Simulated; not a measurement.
# Ag2Ta2O6, BLYP with spin-orbit coupling: a self-consistent calculation at fixed positions

Program: an electronic-structure code (development build), plane waves with its own PAW datasets. The cell is a crystal's, with a point defect. It was generated, and needn't be a real material.

## Input

Lengths are in Å, energies in eV and positions fractional. Keys for the starting density, mixing and convergence are left out.

```yaml
crystal:
  lattice:
    - [5.463189, -0.002186, 0.004574]
    - [-2.733487, 4.729883, 0.005638]
    - [0.005045, -3.144955, 4.502548]
  atoms:
    - { symbol: Ag, position: [0.996054, 0.007134, 0.003438] }
    - { symbol: Ta, position: [0.500987, 0.007423, 0.494011] }
    - { symbol: O, position: [0.80706, 0.508738, 0.749698] }
    - { symbol: O, position: [0.247639, 0.058266, 0.745931] }
    - { symbol: O, position: [0.706639, 0.948459, 0.763118] }
    - { symbol: O, position: [0.743137, 0.945498, 0.252381] }
    - { symbol: O, position: [0.214199, 0.52129, 0.25934] }
    - { symbol: O, position: [0.304239, 0.045289, 0.254472] }
    - { symbol: Ta, position: [0.257004, 0.489854, 0.737996] }
    - { symbol: Ag, position: [0.748219, 0.50039, 0.252059] }
kpoints:
  mp_grid: { grid: [4, 5, 4], shift: [0.0, 0.5, 0.5] }
magnetization:
  noncollinear: true
  spin_orbit: true
scf:
  occupations: { method: methfessel_paxton, width: 0.2254 }
hamiltonian:
  pseudopotentials: { kind: paw_fr }
  xc: blyp
basis:
  ecutwfc: 420
```

## Result

- Free energy: -38583.0444 eV per cell, -3858.3044 eV per atom (its zero depends on the PAW datasets)
- Energy extrapolated to zero smearing: -38583.0439 eV per cell
- Valence electrons: 100
- k-points at the start of the run: 40
- Spin: spinor wavefunctions, with every site's spin moment under 0.01 μB

Electrons near each atom are the smooth valence density's integral over a sphere (radii in Å: Ag 1.40, Ta 1.40, O 0.95). The spheres may overlap, only waves up to 11 Å⁻¹ are summed, and the values aren't ionic charges.

| Atom | Electrons |
|---|---|
| Ag 1 | 19.22 |
| Ta 2 | 12.39 |
| O 3 | 5.75 |
| O 4 | 5.75 |
| O 5 | 5.76 |
| O 6 | 5.78 |
| O 7 | 5.77 |
| O 8 | 5.79 |
| Ta 9 | 10.58 |
| Ag 10 | 17.90 |

Long-wave Fourier components of the smooth valence density, as its integral over the cell times exp(-iG·r), in electrons:

| h k l | d, Å | Re | Im |
|---|---|---|---|
| 0 0 1 | 4.508 | 5.20 | -7.38 |
| 1 0 0 | 4.468 | 5.45 | 6.99 |
| 1 -1 0 | 4.467 | 7.56 | -5.93 |
| 0 1 -1 | 4.459 | 6.09 | -5.90 |
| 0 1 0 | 3.881 | 8.95 | -0.49 |
| 1 -1 1 | 3.877 | 8.95 | 3.14 |
| 1 0 -1 | 3.870 | 8.98 | 0.53 |
| 1 0 1 | 2.754 | 27.5 | 2.18 |
| 1 -1 -1 | 2.751 | 27.6 | -0.41 |
| 0 1 -2 | 2.746 | 27.9 | -2.14 |
| 2 -1 0 | 2.732 | 25.8 | 0.48 |
| 1 -2 1 | 2.732 | 25.5 | 2.04 |
| 1 1 -1 | 2.730 | 25.9 | 0.77 |
| 0 1 1 | 2.351 | 7.21 | 4.93 |

A later search on this cell and these settings reached a lower state, so the state above isn't the ground state.
